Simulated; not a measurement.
# Cu2Br2Cl, PBE: a self-consistent calculation at fixed positions

Program: an electronic-structure code (development build), plane waves with its own PAW datasets. The cell is a crystal's, with a point defect. It was generated, and needn't be a real material.

## Input

Lengths are in Å, energies in eV and positions fractional. Keys for the starting density, mixing and convergence are left out.

```yaml
crystal:
  lattice:
    - [2.287885, 3.75669, 0.104789]
    - [-2.242045, 3.730224, 0.142347]
    - [-0.061611, 0.234058, 7.444519]
  atoms:
    - { symbol: Cu, position: [0.325296, 0.337587, 0.006359] }
    - { symbol: Cu, position: [0.657346, 0.670464, 0.499114] }
    - { symbol: Br, position: [0.335862, 0.359197, 0.384827] }
    - { symbol: Br, position: [0.688004, 0.674434, 0.888657] }
    - { symbol: Cl, position: [0.969372, 0.932458, 0.723699] }
kpoints:
  mp_grid: { grid: [5, 5, 3], shift: [0.5, 0.0, 0.0] }
magnetization:
  spin_polarized: false
scf:
  occupations: { method: fermi_dirac }
  lower_state_search: "off"
hamiltonian:
  pseudopotentials: { kind: paw }
  xc: pbe
basis:
  ecutwfc: 420
```

## Result

- Free energy: -19894.8943 eV per cell, -3978.9789 eV per atom (its zero depends on the PAW datasets)
- Energy extrapolated to zero smearing: -19894.8327 eV per cell
- Valence electrons: 59
- k-points at the start of the run: 38
- Spin: not polarised

Electrons near each atom are the smooth valence density's integral over a sphere (radii in Å: Cu 1.40, Br 1.40, Cl 1.28). The spheres may overlap, only waves up to 11 Å⁻¹ are summed, and the values aren't ionic charges.

| Atom | Electrons |
|---|---|
| Cu 1 | 18.01 |
| Cu 2 | 18.01 |
| Br 3 | 6.00 |
| Br 4 | 6.10 |
| Cl 5 | 6.22 |

Long-wave Fourier components of the smooth valence density, as its integral over the cell times exp(-iG·r), in electrons:

| h k l | d, Å | Re | Im |
|---|---|---|---|
| 0 0 1 | 7.432 | -0.99 | 5.22 |
| 1 0 0 | 3.896 | -15.2 | 0.23 |
| 0 1 0 | 3.852 | -16.2 | 2.71 |
| 1 1 0 | 3.737 | -15.7 | 2.88 |
| 0 0 2 | 3.716 | 28.4 | 5.12 |
| 0 1 1 | 3.489 | -6.86 | -17.9 |
| 1 0 1 | 3.478 | -4.26 | -17.2 |
| 1 1 1 | 3.429 | -0.15 | 24.8 |
| 1 0 -1 | 3.424 | 6.37 | -26.5 |
| 0 1 -1 | 3.355 | 4.84 | -26.7 |
| 1 1 -1 | 3.256 | -3.91 | 18.6 |
| 0 1 2 | 2.741 | -17.8 | -3.51 |
| 1 1 2 | 2.724 | -15.2 | -4.61 |
| 1 0 2 | 2.715 | -18.0 | -3.66 |

This state isn't known to be the ground state.
